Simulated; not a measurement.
# BiCm, PBE: a self-consistent calculation at fixed positions

Program: an electronic-structure code (development build), plane waves with its own PAW datasets. The cell matches entry 1527406 of the Crystallography Open Database, at 1.034 times its volume per atom.

## Input

Lengths are in Å, energies in eV and positions fractional. Keys for the starting density, mixing and convergence are left out.

```yaml
crystal:
  lattice:
    - [0.0, 3.199388, 3.199388]
    - [3.199388, 0.0, 3.199388]
    - [3.199388, 3.199388, 0.0]
  atoms:
    - { symbol: Bi, position: [0.0, 0.0, 0.0] }
    - { symbol: Cm, position: [0.5, 0.5, 0.5] }
kpoints:
  mp_grid: { grid: [5, 5, 5], shift: [0.0, 0.0, 0.0] }
magnetization:
  spin_polarized: false
scf:
  occupations: { method: fermi_dirac, width: 0.0381 }
  lower_state_search: "off"
hamiltonian:
  pseudopotentials: { kind: paw }
  xc: pbe
basis:
  ecutwfc: 420
```

## Result

- Free energy: -28587.1152 eV per cell, -14293.5576 eV per atom (its zero depends on the PAW datasets)
- Energy extrapolated to zero smearing: -28587.0203 eV per cell
- Valence electrons: 33
- k-points at the start of the run: 10
- Spin: not polarised

Electrons near each atom are the smooth valence density's integral over a sphere (radii in Å: Bi 1.40, Cm 1.40). The spheres may overlap, only waves up to 11 Å⁻¹ are summed, and the values aren't ionic charges.

| Atom | Electrons |
|---|---|
| Bi 1 | 13.02 |
| Cm 2 | 15.44 |

Long-wave Fourier components of the smooth valence density, as its integral over the cell times exp(-iG·r), in electrons:

| h k l | d, Å | Re | Im |
|---|---|---|---|
| 0 1 0 | 3.694 | -1.89 | 0.00 |
| 1 0 0 | 3.694 | -1.89 | 0.00 |
| 0 0 1 | 3.694 | -1.89 | 0.00 |
| 1 1 1 | 3.694 | -1.89 | 0.00 |
| 0 1 1 | 3.199 | 18.7 | 0.00 |
| 1 0 1 | 3.199 | 18.7 | 0.00 |
| 1 1 0 | 3.199 | 18.7 | 0.00 |
| 0 1 -1 | 2.262 | 12.2 | 0.00 |
| 1 0 -1 | 2.262 | 12.2 | 0.00 |
| 1 -1 0 | 2.262 | 12.2 | 0.00 |
| 1 1 2 | 2.262 | 12.2 | 0.00 |
| 1 2 1 | 2.262 | 12.2 | 0.00 |
| 2 1 1 | 2.262 | 12.2 | 0.00 |
| 1 -1 1 | 1.929 | -1.20 | 0.00 |

This state isn't known to be the ground state.
